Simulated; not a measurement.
# BFe, PBEsol: a self-consistent calculation at fixed positions

Program: an electronic-structure code (development build), plane waves with its own PAW datasets. The cell is a known structure type with other elements put in, at an estimated volume. It was generated, and needn't be a real material.

## Input

Lengths are in Å, energies in eV and positions fractional. Keys for the starting density, mixing and convergence are left out.

```yaml
crystal:
  lattice:
    - [0.0, 2.083699, 2.083699]
    - [2.083699, 0.0, 2.083699]
    - [2.083699, 2.083699, 0.0]
  atoms:
    - { symbol: B, position: [0.0, 0.0, 0.0] }
    - { symbol: Fe, position: [0.25, 0.25, 0.25] }
kpoints:
  mp_grid: { grid: [7, 7, 7], shift: [0.0, 0.0, 0.0] }
magnetization:
  spin_polarized: false
scf:
  occupations: { method: fermi_dirac }
  lower_state_search: "off"
hamiltonian:
  pseudopotentials: { kind: paw }
  xc: pbesol
basis:
  ecutwfc: 420
```

## Result

- Free energy: -4599.6416 eV per cell, -2299.8208 eV per atom (its zero depends on the PAW datasets)
- Energy extrapolated to zero smearing: -4599.5838 eV per cell
- Valence electrons: 19
- k-points at the start of the run: 20
- Spin: not polarised

Electrons near each atom are the smooth valence density's integral over a sphere (radii in Å: B 1.15, Fe 1.40). The spheres may overlap, only waves up to 11 Å⁻¹ are summed, and the values aren't ionic charges.

| Atom | Electrons |
|---|---|
| B 1 | 3.87 |
| Fe 2 | 16.94 |

Long-wave Fourier components of the smooth valence density, as its integral over the cell times exp(-iG·r), in electrons:

| h k l | d, Å | Re | Im |
|---|---|---|---|
| 0 0 1 | 2.406 | 0.95 | -9.84 |
| 0 1 0 | 2.406 | 0.95 | -9.84 |
| 1 0 0 | 2.406 | 0.95 | -9.84 |
| 1 1 1 | 2.406 | 0.95 | 9.84 |
| 0 1 1 | 2.084 | -8.10 | 0.00 |
| 1 0 1 | 2.084 | -8.10 | 0.00 |
| 1 1 0 | 2.084 | -8.10 | 0.00 |
| 0 1 -1 | 1.473 | 5.82 | 0.00 |
| 1 0 -1 | 1.473 | 5.82 | 0.00 |
| 1 1 2 | 1.473 | 5.82 | 0.00 |
| 1 2 1 | 1.473 | 5.82 | 0.00 |
| 1 -1 0 | 1.473 | 5.82 | 0.00 |
| 2 1 1 | 1.473 | 5.82 | 0.00 |
| 0 1 2 | 1.256 | -0.08 | 4.33 |

This state isn't known to be the ground state.
